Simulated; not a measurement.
# NLu3In, a composed functional: a self-consistent calculation at fixed positions

Program: an electronic-structure code (development build), plane waves with its own PAW datasets. The cell is a known structure type with other elements put in, then strained and with its atoms displaced. It was generated, and needn't be a real material.

## Input

Lengths are in Å, energies in eV and positions fractional. Keys for the starting density, mixing and convergence are left out.

```yaml
crystal:
  lattice:
    - [4.813346, -0.061782, -0.000738]
    - [-0.061782, 4.792278, 0.022175]
    - [-0.000738, 0.022175, 4.543296]
  atoms:
    - { symbol: "N", position: [0.515087, 0.519026, 0.517855] }
    - { symbol: Lu, position: [0.500339, 0.466411, 0.983167] }
    - { symbol: Lu, position: [0.971357, 0.511292, 0.504836] }
    - { symbol: Lu, position: [0.478716, 0.968404, 0.503082] }
    - { symbol: In, position: [0.025901, 0.039242, 0.025698] }
kpoints:
  mp_grid: { grid: [2, 2, 2], shift: [0, 0, 0] }
magnetization:
  spin_polarized: false
scf:
  occupations: { method: fermi_dirac }
hamiltonian:
  pseudopotentials: { kind: paw }
  xc: { exchange: pbe, correlation: pbe, exx: { coeff: 0.258 } }
basis:
  ecutwfc: 420
```

## Result

The hybrid ran on the mesh above. Its free energy and density were then corrected to a 4×4×4 mesh, by adding the change that a PBE run showed between the two meshes.

- Free energy: -50178.9932 eV per cell, -10035.7986 eV per atom (its zero depends on the PAW datasets)
- Valence electrons: 93
- k-points at the start of the run: 8
- Spin: not polarised

Electrons near each atom are the smooth valence density's integral over a sphere (radii in Å: N 1.02, Lu 1.40, In 1.40). The spheres may overlap, only waves up to 11 Å⁻¹ are summed, and the values aren't ionic charges.

| Atom | Electrons |
|---|---|
| N 1 | 4.98 |
| Lu 2 | 23.07 |
| Lu 3 | 22.98 |
| Lu 4 | 22.99 |
| In 5 | 11.62 |

Long-wave Fourier components of the smooth valence density, as its integral over the cell times exp(-iG·r), in electrons:

| h k l | d, Å | Re | Im |
|---|---|---|---|
| 1 0 0 | 4.812 | -15.3 | -0.28 |
| 0 1 0 | 4.791 | -15.3 | -0.80 |
| 0 0 1 | 4.543 | -15.1 | 2.07 |
| 1 -1 0 | 3.440 | -5.92 | -6.48 |
| 1 1 0 | 3.352 | -6.17 | -8.31 |
| 0 1 1 | 3.312 | -5.79 | -14.9 |
| 1 0 -1 | 3.304 | -5.82 | 0.99 |
| 1 0 1 | 3.303 | -6.45 | -5.93 |
| 0 1 -1 | 3.281 | -5.63 | -7.26 |
| 1 -1 -1 | 2.752 | 50.9 | -0.12 |
| 1 -1 1 | 2.733 | 51.7 | 0.20 |
| 1 1 1 | 2.706 | 49.4 | 8.59 |
| 1 1 -1 | 2.689 | 50.3 | 8.12 |
| 2 0 0 | 2.406 | 51.3 | 6.57 |

This state isn't known to be the ground state.
